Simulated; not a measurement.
# Ni3Se4, a composed functional: a self-consistent calculation at fixed positions

Program: an electronic-structure code (development build), plane waves with its own PAW datasets. The cell is strained, with displaced atoms. It was generated, and needn't be a real material.

## Input

Lengths are in Å, energies in eV and positions fractional. Keys for the starting density, mixing and convergence are left out.

```yaml
crystal:
  lattice:
    - [-0.029201, 3.453521, 0.023095]
    - [-2.809416, -1.669469, 5.12051]
    - [5.966083, -1.775589, 0.026843]
  atoms:
    - { symbol: Ni, position: [0.988979, 0.007723, 0.007654] }
    - { symbol: Ni, position: [0.001732, 0.256991, 0.765147] }
    - { symbol: Ni, position: [0.99276, 0.735207, 0.246309] }
    - { symbol: Se, position: [0.355169, 0.462801, 0.208075] }
    - { symbol: Se, position: [0.683709, 0.545971, 0.773253] }
    - { symbol: Se, position: [0.318133, 0.960329, 0.71825] }
    - { symbol: Se, position: [0.71575, 0.067943, 0.315056] }
kpoints:
  mp_grid: { grid: [4, 2, 2], shift: [0, 0, 0] }
magnetization:
  spin_polarized: false
scf:
  occupations: { method: fermi_dirac, width: 0.1012 }
hamiltonian:
  pseudopotentials: { kind: paw }
  xc:
    exchange: pbe
    correlation: pbe
    exx: { coeff: 0.173, omega: 0.176 }
basis:
  ecutwfc: 420
```

## Result

The hybrid ran on the mesh above. Its free energy and density were then corrected to a 6×4×4 mesh, by adding the change that a PBE run showed between the two meshes.

- Free energy: -39396.3016 eV per cell, -5628.0431 eV per atom (its zero depends on the PAW datasets)
- Valence electrons: 118
- k-points at the start of the run: 12
- Spin: not polarised

Electrons near each atom are the smooth valence density's integral over a sphere (radii in Å: Ni 1.38, Se 1.40). The spheres may overlap, only waves up to 11 Å⁻¹ are summed, and the values aren't ionic charges.

| Atom | Electrons |
|---|---|
| Ni 1 | 18.24 |
| Ni 2 | 18.23 |
| Ni 3 | 18.07 |
| Se 4 | 15.26 |
| Se 5 | 15.12 |
| Se 6 | 15.28 |
| Se 7 | 15.22 |

Long-wave Fourier components of the smooth valence density, as its integral over the cell times exp(-iG·r), in electrons:

| h k l | d, Å | Re | Im |
|---|---|---|---|
| 0 0 1 | 5.233 | 15.5 | 0.34 |
| 0 1 0 | 5.150 | 13.2 | -2.40 |
| 0 1 -1 | 5.072 | -13.6 | -2.07 |
| 1 0 -1 | 3.290 | 13.0 | -1.27 |
| 1 -1 0 | 3.248 | 15.2 | 0.40 |
| 0 1 1 | 3.021 | 18.2 | 0.57 |
| 1 0 0 | 3.002 | 23.0 | 3.50 |
| 1 -1 -1 | 2.994 | 16.8 | 3.74 |
| 0 1 -2 | 2.974 | 12.6 | -5.04 |
| 0 2 -1 | 2.928 | 16.7 | -0.29 |
| 0 0 2 | 2.616 | -46.2 | 1.86 |
| 1 0 -2 | 2.610 | 18.6 | -2.34 |
| 1 1 -1 | 2.594 | -48.2 | 4.14 |
| 0 2 0 | 2.575 | 19.5 | -6.07 |

This state isn't known to be the ground state.
